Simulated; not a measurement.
# Hg4O4, r2SCAN: a self-consistent calculation at fixed positions

Program: an electronic-structure code (development build), plane waves with its own PAW datasets. The cell is strained, with displaced atoms. It was generated, and needn't be a real material.

## Input

Lengths are in Å, energies in eV and positions fractional. Keys for the starting density, mixing and convergence are left out.

```yaml
crystal:
  lattice:
    - [6.716992, -0.158683, -0.154867]
    - [-0.132477, 5.67799, -0.072887]
    - [-0.082479, -0.046497, 3.473273]
  atoms:
    - { symbol: Hg, position: [0.1364, 0.238255, 0.271994] }
    - { symbol: Hg, position: [0.442907, 0.741003, 0.785429] }
    - { symbol: Hg, position: [0.62177, 0.249434, 0.242139] }
    - { symbol: Hg, position: [0.869975, 0.75181, 0.681204] }
    - { symbol: O, position: [0.362776, 0.244653, 0.562494] }
    - { symbol: O, position: [0.088179, 0.715386, 0.091229] }
    - { symbol: O, position: [0.839195, 0.246921, 0.914134] }
    - { symbol: O, position: [0.650426, 0.729899, 0.365314] }
kpoints:
  mp_grid: { grid: [3, 3, 5], shift: [0.0, 0.5, 0.0] }
magnetization:
  spin_polarized: false
scf:
  occupations: { method: gaussian, width: 0.0128 }
  lower_state_search: "off"
hamiltonian:
  pseudopotentials: { kind: paw }
  xc: r2scan
basis:
  ecutwfc: 500
```

## Result

- Free energy: -57575.0558 eV per cell, -7196.8820 eV per atom (its zero depends on the PAW datasets)
- Energy extrapolated to zero smearing: -57575.0558 eV per cell
- Valence electrons: 104
- k-points at the start of the run: 23
- Spin: not polarised

Electrons near each atom are the smooth valence density's integral over a sphere (radii in Å: Hg 1.40, O 0.95). The spheres may overlap, only waves up to 11 Å⁻¹ are summed, and the values aren't ionic charges.

| Atom | Electrons |
|---|---|
| Hg 1 | 18.91 |
| Hg 2 | 18.47 |
| Hg 3 | 18.82 |
| Hg 4 | 19.11 |
| O 5 | 5.76 |
| O 6 | 5.50 |
| O 7 | 5.63 |
| O 8 | 5.80 |

Long-wave Fourier components of the smooth valence density, as the integral over the cell of the density times exp(-iG·r), in electrons:

| h k l | d, Å | Re | Im |
|---|---|---|---|
| 1 0 0 | 6.706 | -4.78 | 7.75 |
| 0 1 0 | 5.672 | -1.06 | -0.14 |
| 1 -1 0 | 4.436 | 8.94 | 0.50 |
| 1 1 0 | 4.232 | -6.78 | -1.20 |
| 0 0 1 | 3.470 | -3.35 | -3.35 |
| 2 0 0 | 3.353 | 5.78 | -4.33 |
| 1 0 -1 | 3.143 | 5.97 | 1.76 |
| 1 0 1 | 3.023 | -2.07 | -3.81 |
| 0 1 -1 | 2.997 | 37.6 | 0.12 |
| 2 -1 0 | 2.949 | 27.3 | -12.5 |
| 0 1 1 | 2.924 | -38.4 | -0.83 |
| 0 2 0 | 2.836 | -63.7 | -6.20 |
| 2 1 0 | 2.828 | -28.2 | 12.7 |
| 1 1 -1 | 2.753 | 11.8 | -2.39 |

This state isn't known to be the ground state.
